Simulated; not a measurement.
# NiMn2Sb2, PBE: a self-consistent calculation at fixed positions

Program: an electronic-structure code (development build), plane waves with its own PAW datasets. The cell is a known structure type with other elements put in, then strained and with its atoms displaced. It was generated, and needn't be a real material.

## Input

Lengths are in Å, energies in eV and positions fractional. Keys for the starting density, mixing and convergence are left out.

```yaml
crystal:
  lattice:
    - [4.363901, 0.02492, 0.058578]
    - [-2.160369, 3.793339, -0.04397]
    - [0.096365, -0.027887, 7.158797]
  atoms:
    - { symbol: Ni, position: [0.042742, 0.016638, 0.977444] }
    - { symbol: Mn, position: [0.320962, 0.665003, 0.626154] }
    - { symbol: Mn, position: [0.662124, 0.334838, 0.387884] }
    - { symbol: Sb, position: [0.296933, 0.677751, 0.249246] }
    - { symbol: Sb, position: [0.695291, 0.362579, 0.718833] }
kpoints:
  mp_grid: { grid: [5, 5, 3], shift: [0.0, 0.5, 0.5] }
magnetization:
  spin_polarized: false
scf:
  occupations: { method: gaussian, width: 0.0247 }
  lower_state_search: "off"
hamiltonian:
  pseudopotentials: { kind: paw }
  xc: pbe
basis:
  ecutwfc: 420
```

## Result

- Free energy: -26601.0903 eV per cell, -5320.2181 eV per atom (its zero depends on the PAW datasets)
- Energy extrapolated to zero smearing: -26601.0882 eV per cell
- Valence electrons: 78
- k-points at the start of the run: 38
- Spin: not polarised

Electrons near each atom are the smooth valence density's integral over a sphere (radii in Å: Ni 1.38, Mn 1.40, Sb 1.40). The spheres may overlap, only waves up to 11 Å⁻¹ are summed, and the values aren't ionic charges.

| Atom | Electrons |
|---|---|
| Ni 1 | 16.95 |
| Mn 2 | 14.34 |
| Mn 3 | 14.42 |
| Sb 4 | 13.10 |
| Sb 5 | 13.31 |

Long-wave Fourier components of the smooth valence density, as its integral over the cell times exp(-iG·r), in electrons:

| h k l | d, Å | Re | Im |
|---|---|---|---|
| 0 0 1 | 7.157 | -6.12 | 3.05 |
| 0 1 0 | 3.805 | -8.57 | -0.13 |
| 1 0 0 | 3.804 | -3.40 | -4.72 |
| 1 -1 0 | 3.766 | -10.2 | -5.06 |
| 0 0 2 | 3.578 | -3.57 | -0.02 |
| 1 0 1 | 3.386 | 17.6 | -3.86 |
| 0 1 -1 | 3.371 | 20.4 | 0.90 |
| 1 -1 1 | 3.371 | 25.4 | 3.68 |
| 0 1 1 | 3.349 | 26.6 | 0.28 |
| 1 0 -1 | 3.332 | 26.3 | -7.66 |
| 1 -1 -1 | 3.296 | 20.7 | -2.95 |
| 1 0 2 | 2.632 | 2.89 | 2.55 |
| 1 -1 2 | 2.630 | 34.8 | 3.44 |
| 0 1 -2 | 2.617 | 5.21 | -9.87 |

This state isn't known to be the ground state.
